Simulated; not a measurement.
# PdTi, PBE with spin-orbit coupling: a self-consistent calculation at fixed positions

Program: an electronic-structure code (development build), plane waves with its own PAW datasets. The cell is a known structure type with other elements put in, then strained and with its atoms displaced. It was generated, and needn't be a real material.

## Input

Lengths are in Å, energies in eV and positions fractional. Keys for the starting density, mixing and convergence are left out.

```yaml
crystal:
  lattice:
    - [3.109295, -0.004498, -0.021456]
    - [-0.004498, 3.124467, 0.006692]
    - [-0.021456, 0.006692, 3.047049]
  atoms:
    - { symbol: Pd, position: [0.486485, 0.484104, 0.492559] }
    - { symbol: Ti, position: [0.009163, 0.00138, 0.980551] }
kpoints:
  mp_grid: { grid: [6, 6, 6], shift: [0.5, 0.5, 0.0] }
magnetization:
  noncollinear: true
  spin_orbit: true
scf:
  occupations: { method: fermi_dirac }
hamiltonian:
  pseudopotentials: { kind: paw_fr }
  xc: pbe
basis:
  ecutwfc: 420
```

## Result

- Free energy: -9475.5157 eV per cell, -4737.7579 eV per atom (its zero depends on the PAW datasets)
- Energy extrapolated to zero smearing: -9475.4736 eV per cell
- Valence electrons: 30
- k-points at the start of the run: 108
- Spin: spinor wavefunctions, with every site's spin moment under 0.01 μB

Electrons near each atom are the smooth valence density's integral over a sphere (radii in Å: Pd 1.40, Ti 1.40). The spheres may overlap, only waves up to 11 Å⁻¹ are summed, and the values aren't ionic charges.

| Atom | Electrons |
|---|---|
| Pd 1 | 17.59 |
| Ti 2 | 11.07 |

Long-wave Fourier components of the smooth valence density, as its integral over the cell times exp(-iG·r), in electrons:

| h k l | d, Å | Re | Im |
|---|---|---|---|
| 0 1 0 | 3.124 | -4.44 | -1.27 |
| 1 0 0 | 3.109 | -4.45 | -1.46 |
| 0 0 1 | 3.047 | -4.47 | 0.35 |
| 1 -1 0 | 2.207 | 13.8 | -0.39 |
| 1 1 0 | 2.201 | 13.6 | 1.19 |
| 1 0 -1 | 2.191 | 13.6 | -0.64 |
| 0 1 1 | 2.186 | 13.6 | 1.82 |
| 0 1 -1 | 2.177 | 13.5 | -0.25 |
| 1 0 1 | 2.161 | 13.4 | 1.42 |
| 1 -1 -1 | 1.798 | -2.01 | -0.33 |
| 1 1 -1 | 1.790 | -1.95 | -1.61 |
| 1 1 1 | 1.778 | -1.75 | -1.14 |
| 1 -1 1 | 1.776 | -1.91 | 0.11 |
| 0 2 0 | 1.562 | 7.80 | 0.87 |

This state isn't known to be the ground state.
